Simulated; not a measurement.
# Ag2Yb2Te4, PBEsol: a self-consistent calculation at fixed positions

Program: an electronic-structure code (development build), plane waves with its own PAW datasets. The cell is a known structure type with other elements put in, then strained and with its atoms displaced. It was generated, and needn't be a real material.

## Input

Lengths are in Å, energies in eV and positions fractional. Keys for the starting density, mixing and convergence are left out.

```yaml
crystal:
  lattice:
    - [0.001804, 6.074397, -0.032955]
    - [5.84702, 0.001804, 0.016312]
    - [2.906439, 3.074412, -6.680132]
  atoms:
    - { symbol: Ag, position: [0.445064, 0.528367, 0.985939] }
    - { symbol: Ag, position: [0.191063, 0.743996, 0.489759] }
    - { symbol: Yb, position: [0.070184, 0.039087, 0.964118] }
    - { symbol: Yb, position: [0.790148, 0.27251, 0.488175] }
    - { symbol: Te, position: [0.271759, 0.324251, 0.41298] }
    - { symbol: Te, position: [0.005709, 0.559435, 0.922027] }
    - { symbol: Te, position: [0.480751, 0.916708, 0.061248] }
    - { symbol: Te, position: [0.711144, 0.67873, 0.558148] }
kpoints:
  mp_grid: { grid: [3, 4, 3], shift: [0.5, 0.5, 0.5] }
magnetization:
  spin_polarized: false
scf:
  occupations: { method: fermi_dirac }
  lower_state_search: "off"
hamiltonian:
  pseudopotentials: { kind: paw }
  xc: pbesol
basis:
  ecutwfc: 420
```

## Result

- Free energy: -70007.1699 eV per cell, -8750.8962 eV per atom (its zero depends on the PAW datasets)
- Energy extrapolated to zero smearing: -70007.0013 eV per cell
- Valence electrons: 150
- k-points at the start of the run: 18
- Spin: not polarised

Electrons near each atom are the smooth valence density's integral over a sphere (radii in Å: Ag 1.40, Yb 1.40, Te 1.40). The spheres may overlap, only waves up to 11 Å⁻¹ are summed, and the values aren't ionic charges.

| Atom | Electrons |
|---|---|
| Ag 1 | 18.07 |
| Ag 2 | 18.02 |
| Yb 3 | 21.99 |
| Yb 4 | 22.12 |
| Te 5 | 14.20 |
| Te 6 | 14.17 |
| Te 7 | 14.19 |
| Te 8 | 14.24 |

Long-wave Fourier components of the smooth valence density, as its integral over the cell times exp(-iG·r), in electrons:

| h k l | d, Å | Re | Im |
|---|---|---|---|
| 0 0 1 | 6.671 | -0.23 | 2.71 |
| 1 0 1 | 5.551 | -13.3 | -8.56 |
| 1 0 0 | 5.506 | 9.49 | -12.2 |
| 0 1 0 | 5.366 | -12.4 | 5.50 |
| 0 1 1 | 5.345 | 7.33 | 5.56 |
| 1 1 1 | 4.214 | -0.08 | -6.32 |
| 1 -1 0 | 4.211 | -0.75 | 3.14 |
| 1 0 2 | 3.607 | 26.2 | 17.4 |
| 1 -1 1 | 3.580 | 29.4 | 10.6 |
| 1 0 -1 | 3.570 | 3.39 | -29.6 |
| 1 1 2 | 3.568 | 20.1 | -5.85 |
| 1 1 0 | 3.557 | 21.5 | -13.4 |
| 0 1 -1 | 3.549 | 22.6 | 14.0 |
| 1 -1 -1 | 3.543 | 17.7 | 1.40 |

This state isn't known to be the ground state.
